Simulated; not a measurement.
# YbS2Na, PBE: a self-consistent calculation at fixed positions

Program: an electronic-structure code (development build), plane waves with its own PAW datasets. The cell matches entry 4030532 of the Crystallography Open Database, at 0.996 times its volume per atom.

## Input

Lengths are in Å, energies in eV and positions fractional. Keys for the starting density, mixing and convergence are left out.

```yaml
crystal:
  lattice:
    - [3.896573, 0.0, 0.0]
    - [-1.948287, 3.374533, 0.0]
    - [-1.948287, 1.124844, 6.570868]
  atoms:
    - { symbol: Yb, position: [0.0, 0.0, 0.0] }
    - { symbol: S, position: [0.25723, 0.74277, 0.77169] }
    - { symbol: S, position: [0.74277, 0.25723, 0.22831] }
    - { symbol: Na, position: [0.5, 0.5, 0.5] }
kpoints:
  mp_grid: { grid: [5, 5, 3], shift: [0.5, 0.5, 0.5] }
magnetization:
  spin_polarized: false
scf:
  occupations: { method: fermi_dirac }
  lower_state_search: "off"
hamiltonian:
  pseudopotentials: { kind: paw }
  xc: pbe
basis:
  ecutwfc: 420
```

## Result

- Free energy: -17091.8988 eV per cell, -4272.9747 eV per atom (its zero depends on the PAW datasets)
- Energy extrapolated to zero smearing: -17091.7996 eV per cell
- Valence electrons: 45
- k-points at the start of the run: 24
- Spin: not polarised

Electrons near each atom are the smooth valence density's integral over a sphere (radii in Å: Yb 1.40, S 1.32, Na 1.40). The spheres may overlap, only waves up to 11 Å⁻¹ are summed, and the values aren't ionic charges.

| Atom | Electrons |
|---|---|
| Yb 1 | 22.05 |
| S 2 | 5.39 |
| S 3 | 5.39 |
| Na 4 | 8.29 |

Long-wave Fourier components of the smooth valence density, as the integral over the cell of the density times exp(-iG·r), in electrons:

| h k l | d, Å | Re | Im |
|---|---|---|---|
| 0 0 1 | 6.571 | 14.9 | 0.00 |
| 0 1 0 | 3.326 | 10.1 | 0.00 |
| 1 0 0 | 3.326 | 10.1 | 0.00 |
| 1 -1 -1 | 3.326 | 10.1 | 0.00 |
| 0 0 2 | 3.285 | 18.2 | 0.00 |
| 0 1 1 | 3.193 | 17.8 | 0.00 |
| 1 0 -1 | 3.193 | 17.8 | 0.00 |
| 1 -1 0 | 3.193 | 17.8 | 0.00 |
| 0 1 -1 | 2.784 | 26.6 | 0.00 |
| 1 0 1 | 2.784 | 26.6 | 0.00 |
| 1 -1 -2 | 2.784 | 26.6 | 0.00 |
| 0 1 2 | 2.564 | 7.65 | 0.00 |
| 1 0 -2 | 2.564 | 7.65 | 0.00 |
| 1 -1 1 | 2.564 | 7.65 | 0.00 |

This state isn't known to be the ground state.
